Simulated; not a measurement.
# BaMg2Li2F2, a composed functional: a self-consistent calculation at fixed positions

Program: an electronic-structure code (development build), plane waves with its own PAW datasets. The cell is a known structure type with other elements put in, at an estimated volume. It was generated, and needn't be a real material.

## Input

Lengths are in Å, energies in eV and positions fractional. Keys for the starting density, mixing and convergence are left out.

```yaml
crystal:
  lattice:
    - [2.248684, 3.894831, 0.0]
    - [-2.248684, 3.894831, 0.0]
    - [-2.248684, 1.298274, 8.53105]
  atoms:
    - { symbol: Ba, position: [0.0, 0.0, 0.0] }
    - { symbol: Mg, position: [0.86439, 0.27122, 0.59317] }
    - { symbol: Mg, position: [0.13561, 0.72878, 0.40683] }
    - { symbol: Li, position: [0.42941, 0.14118, 0.28823] }
    - { symbol: Li, position: [0.57059, 0.85882, 0.71177] }
    - { symbol: F, position: [0.7579, 0.4842, 0.2737] }
    - { symbol: F, position: [0.2421, 0.5158, 0.7263] }
kpoints:
  mp_grid: { grid: [5, 5, 2], shift: [0.0, 0.0, 0.5] }
magnetization:
  spin_polarized: false
scf:
  occupations: { method: fermi_dirac }
  lower_state_search: "off"
hamiltonian:
  pseudopotentials: { kind: paw }
  xc: { exchange: r2scan, correlation: pbesol }
basis:
  ecutwfc: 500
```

## Result

- Free energy: -11864.4839 eV per cell, -1694.9263 eV per atom (its zero depends on the PAW datasets)
- Energy extrapolated to zero smearing: -11864.4128 eV per cell
- Valence electrons: 50
- k-points at the start of the run: 15
- Spin: not polarised

Electrons near each atom are the smooth valence density's integral over a sphere (radii in Å: Ba 1.40, Mg 1.40, Li 1.40, F 0.96). The spheres may overlap, only waves up to 11 Å⁻¹ are summed, and the values aren't ionic charges.

| Atom | Electrons |
|---|---|
| Ba 1 | 7.35 |
| Mg 2 | 8.82 |
| Mg 3 | 8.82 |
| Li 4 | 2.49 |
| Li 5 | 2.49 |
| F 6 | 6.67 |
| F 7 | 6.67 |

Long-wave Fourier components of the smooth valence density, as its integral over the cell times exp(-iG·r), in electrons:

| h k l | d, Å | Re | Im |
|---|---|---|---|
| 0 0 1 | 8.531 | -10.6 | 0.00 |
| 0 0 2 | 4.266 | -4.05 | 0.00 |
| 1 0 0 | 3.850 | 12.1 | 0.00 |
| 0 1 1 | 3.850 | 12.1 | 0.00 |
| 1 1 0 | 3.850 | 12.1 | 0.00 |
| 1 0 -1 | 3.726 | -6.76 | 0.00 |
| 0 1 0 | 3.726 | -6.75 | 0.00 |
| 1 1 1 | 3.726 | -6.76 | 0.00 |
| 1 0 1 | 3.327 | 0.55 | 0.00 |
| 0 1 2 | 3.327 | 0.53 | 0.00 |
| 1 1 -1 | 3.327 | 0.55 | 0.00 |
| 1 0 -2 | 3.100 | 2.07 | 0.00 |
| 0 1 -1 | 3.100 | 2.06 | 0.00 |
| 1 1 2 | 3.100 | 2.07 | 0.00 |

This state isn't known to be the ground state.
